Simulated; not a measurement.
# Cd2Rh4N8, PBE: a self-consistent calculation at fixed positions

Program: an electronic-structure code (development build), plane waves with its own PAW datasets. The cell is a slab in vacuum. It was generated, and needn't be a real material.

## Input

Lengths are in Å, energies in eV and positions fractional. Keys for the starting density, mixing and convergence are left out.

```yaml
crystal:
  lattice:
    - [6.379729, 0.0, 0.0]
    - [3.235211, 5.630415, 0.0]
    - [0.0, 0.0, 14.787345]
  atoms:
    - { symbol: Cd, position: [0.179832, 0.130697, 0.175322] }
    - { symbol: Cd, position: [0.529248, 0.444888, 0.255253] }
    - { symbol: Rh, position: [0.689118, 0.65964, 0.042109] }
    - { symbol: Rh, position: [0.646509, 0.160239, 0.04276] }
    - { symbol: Rh, position: [0.156682, 0.659259, 0.027231] }
    - { symbol: Rh, position: [0.849888, 0.796874, 0.218151] }
    - { symbol: "N", position: [0.724716, 0.623994, 0.306858] }
    - { symbol: "N", position: [0.982086, 0.525197, 0.125717] }
    - { symbol: "N", position: [0.160892, 0.63598, 0.304448] }
    - { symbol: "N", position: [0.176846, 0.121663, 0.316721] }
    - { symbol: "N", position: [0.713975, 0.066465, 0.310357] }
    - { symbol: "N", position: [0.997302, 0.940922, 0.112151] }
    - { symbol: "N", position: [0.488135, 0.473554, 0.102144] }
    - { symbol: "N", position: [0.525935, 0.98594, 0.119579] }
kpoints:
  mp_grid: { grid: [3, 3, 1], shift: [0.0, 0.5, 0.0] }
magnetization:
  spin_polarized: false
scf:
  occupations: { method: fermi_dirac }
  lower_state_search: "off"
hamiltonian:
  pseudopotentials: { kind: paw }
  xc: pbe
basis:
  ecutwfc: 420
```

## Result

- Free energy: -45165.6978 eV per cell, -3226.1213 eV per atom (its zero depends on the PAW datasets)
- Energy extrapolated to zero smearing: -45165.4251 eV per cell
- Valence electrons: 148
- k-points at the start of the run: 5
- Spin: not polarised

Electrons near each atom are the smooth valence density's integral over a sphere (radii in Å: Cd 1.40, Rh 1.40, N 1.02). The spheres may overlap, only waves up to 11 Å⁻¹ are summed, and the values aren't ionic charges.

| Atom | Electrons |
|---|---|
| Cd 1 | 18.91 |
| Cd 2 | 18.78 |
| Rh 3 | 16.01 |
| Rh 4 | 16.21 |
| Rh 5 | 16.04 |
| Rh 6 | 16.29 |
| N 7 | 4.32 |
| N 8 | 4.64 |
| N 9 | 4.33 |
| N 10 | 4.21 |
| N 11 | 4.35 |
| N 12 | 4.60 |
| N 13 | 4.63 |
| N 14 | 4.67 |

Long-wave Fourier components of the smooth valence density, as its integral over the cell times exp(-iG·r), in electrons:

| h k l | d, Å | Re | Im |
|---|---|---|---|
| 0 0 1 | 14.787 | 67.2 | -96.3 |
| 0 0 2 | 7.394 | -13.4 | -46.5 |
| 0 1 0 | 5.630 | -7.18 | 11.1 |
| 1 1 0 | 5.570 | 2.13 | 17.4 |
| 1 0 0 | 5.532 | -4.63 | 14.0 |
| 0 1 1 | 5.262 | -0.69 | 12.3 |
| 0 1 -1 | 5.262 | -3.20 | 8.23 |
| 1 1 1 | 5.212 | 3.44 | 11.6 |
| 1 1 -1 | 5.212 | -7.04 | 12.4 |
| 1 0 1 | 5.181 | 5.17 | 9.34 |
| 1 0 -1 | 5.181 | -7.99 | 5.95 |
| 0 0 3 | 4.929 | 14.6 | -3.07 |
| 0 1 2 | 4.479 | -1.61 | 2.38 |
| 0 1 -2 | 4.479 | -3.09 | 17.9 |

This state isn't known to be the ground state.
